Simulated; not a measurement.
# S4Bi4Cl4ZnYb, a composed functional: a self-consistent calculation at fixed positions

Program: an electronic-structure code (development build), plane waves with its own PAW datasets. The cell is a stack of two films. It was generated, and needn't be a real material.

## Input

Lengths are in Å, energies in eV and positions fractional. Keys for the starting density, mixing and convergence are left out.

```yaml
crystal:
  lattice:
    - [9.066743, 0.041023, 0.007394]
    - [-0.017274, -3.788124, -0.029602]
    - [0.00884, 0.084045, 10.833797]
  atoms:
    - { symbol: S, position: [0.739967, 0.694494, 0.330951] }
    - { symbol: S, position: [0.238854, 0.255234, 0.227618] }
    - { symbol: S, position: [0.325221, 0.781251, 0.753825] }
    - { symbol: S, position: [0.822438, 0.282432, 0.621243] }
    - { symbol: Bi, position: [0.655648, 0.790587, 0.605795] }
    - { symbol: Bi, position: [0.155325, 0.256819, 0.790466] }
    - { symbol: Bi, position: [0.430495, 0.727682, 0.165571] }
    - { symbol: Bi, position: [0.908124, 0.205436, 0.389767] }
    - { symbol: Cl, position: [0.977424, 0.730334, 0.085151] }
    - { symbol: Cl, position: [0.491121, 0.284283, 0.454068] }
    - { symbol: Cl, position: [0.10934, 0.76591, 0.507749] }
    - { symbol: Cl, position: [0.589417, 0.352589, 0.03867] }
    - { symbol: Zn, position: [0.228925, 0.489233, 0.973164] }
    - { symbol: Yb, position: [0.916207, 0.983345, 0.88753] }
kpoints:
  mp_grid: { grid: [2, 5, 2], shift: [0.0, 0.0, 0.5] }
magnetization:
  spin_polarized: false
scf:
  occupations: { method: gaussian, width: 0.0412 }
  lower_state_search: "off"
hamiltonian:
  pseudopotentials: { kind: paw }
  xc: { exchange: rpbe, correlation: none }
basis:
  ecutwfc: 420
```

## Result

- Free energy: -73883.6439 eV per cell, -5277.4031 eV per atom (its zero depends on the PAW datasets)
- Energy extrapolated to zero smearing: -73883.6410 eV per cell
- Valence electrons: 148
- k-points at the start of the run: 10
- Spin: not polarised

Electrons near each atom are the smooth valence density's integral over a sphere (radii in Å: S 1.32, Bi 1.40, Cl 1.28, Zn 1.40, Yb 1.40). The spheres may overlap, only waves up to 11 Å⁻¹ are summed, and the values aren't ionic charges.

| Atom | Electrons |
|---|---|
| S 1 | 5.39 |
| S 2 | 5.21 |
| S 3 | 5.36 |
| S 4 | 5.58 |
| Bi 5 | 12.81 |
| Bi 6 | 13.23 |
| Bi 7 | 12.76 |
| Bi 8 | 12.76 |
| Cl 9 | 6.27 |
| Cl 10 | 6.19 |
| Cl 11 | 6.21 |
| Cl 12 | 6.28 |
| Zn 13 | 11.39 |
| Yb 14 | 22.20 |

Long-wave Fourier components of the smooth valence density, as its integral over the cell times exp(-iG·r), in electrons:

| h k l | d, Å | Re | Im |
|---|---|---|---|
| 0 0 1 | 10.833 | 10.8 | 10.4 |
| 1 0 0 | 9.066 | 19.6 | 1.47 |
| 1 0 1 | 6.958 | 9.39 | -2.54 |
| 1 0 -1 | 6.947 | 8.46 | -37.7 |
| 0 0 2 | 5.416 | 9.04 | 12.7 |
| 1 0 2 | 4.653 | 1.55 | 46.6 |
| 1 0 -2 | 4.647 | 5.77 | -25.3 |
| 2 0 0 | 4.533 | 3.52 | 10.2 |
| 2 0 1 | 4.184 | 15.2 | 0.58 |
| 2 0 -1 | 4.180 | -7.63 | 21.8 |
| 0 1 0 | 3.788 | 7.13 | 2.03 |
| 0 0 3 | 3.611 | -9.01 | 5.75 |
| 0 1 -1 | 3.593 | -4.44 | -9.74 |
| 0 1 1 | 3.558 | 1.69 | 16.5 |

This state isn't known to be the ground state.
